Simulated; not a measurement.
# Pd4Pu4, a composed functional: a self-consistent calculation at fixed positions

Program: an electronic-structure code (development build), plane waves with its own PAW datasets. The cell matches entry 1523241 of the Crystallography Open Database, at 1.018 times its volume per atom.

## Input

Lengths are in Å, energies in eV and positions fractional. Keys for the starting density, mixing and convergence are left out.

```yaml
crystal:
  lattice:
    - [7.07049309, 0.0, 0.0]
    - [0.0, 4.77972577, 0.0]
    - [0.0, 0.0, 5.69220972]
  atoms:
    - { symbol: Pd, position: [0.05, 0.25, 0.635] }
    - { symbol: Pd, position: [0.45, 0.75, 0.135] }
    - { symbol: Pd, position: [0.55, 0.25, 0.865] }
    - { symbol: Pd, position: [0.95, 0.75, 0.365] }
    - { symbol: Pu, position: [0.18, 0.25, 0.145] }
    - { symbol: Pu, position: [0.32, 0.75, 0.645] }
    - { symbol: Pu, position: [0.68, 0.25, 0.355] }
    - { symbol: Pu, position: [0.82, 0.75, 0.855] }
kpoints:
  mp_grid: { grid: [3, 4, 3], shift: [0.5, 0.5, 0.0] }
magnetization:
  spin_polarized: false
scf:
  occupations: { method: fermi_dirac }
  lower_state_search: standard
hamiltonian:
  pseudopotentials: { kind: paw }
  xc: { exchange: r2scan, correlation: pbesol }
basis:
  ecutwfc: 500
```

## Result

- Free energy: -88348.9092 eV per cell, -11043.6136 eV per atom (its zero depends on the PAW datasets)
- Energy extrapolated to zero smearing: -88348.5652 eV per cell
- Valence electrons: 136
- k-points at the start of the run: 18 (the crystal's symmetry wasn't imposed)
- Spin: not polarised

Electrons near each atom are the smooth valence density's integral over a sphere (radii in Å: Pd 1.40, Pu 1.40). The spheres may overlap, only waves up to 11 Å⁻¹ are summed, and the values aren't ionic charges.

| Atom | Electrons |
|---|---|
| Pd 1 | 17.39 |
| Pd 2 | 17.39 |
| Pd 3 | 17.39 |
| Pd 4 | 17.39 |
| Pu 5 | 13.21 |
| Pu 6 | 13.21 |
| Pu 7 | 13.21 |
| Pu 8 | 13.21 |

Long-wave Fourier components of the smooth valence density, as the integral over the cell of the density times exp(-iG·r), in electrons:

| h k l | d, Å | Re | Im |
|---|---|---|---|
| 1 0 1 | 4.434 | -25.6 | 0.00 |
| 1 0 -1 | 4.434 | -25.6 | 0.00 |
| 1 1 0 | 3.960 | 0.02 | 0.00 |
| 1 -1 0 | 3.960 | 0.02 | 0.00 |
| 0 1 1 | 3.660 | 10.9 | 0.00 |
| 0 1 -1 | 3.660 | -10.9 | 0.00 |
| 2 0 0 | 3.535 | 19.6 | 0.00 |
| 1 1 1 | 3.251 | -7.98 | 0.00 |
| 1 1 -1 | 3.251 | -7.99 | 0.00 |
| 1 -1 1 | 3.251 | 7.99 | 0.00 |
| 1 -1 -1 | 3.251 | 7.98 | 0.00 |
| 2 0 1 | 3.003 | 2.58 | 0.00 |
| 2 0 -1 | 3.003 | -2.58 | 0.00 |
| 0 0 2 | 2.846 | -12.7 | 0.00 |

This state isn't known to be the ground state.
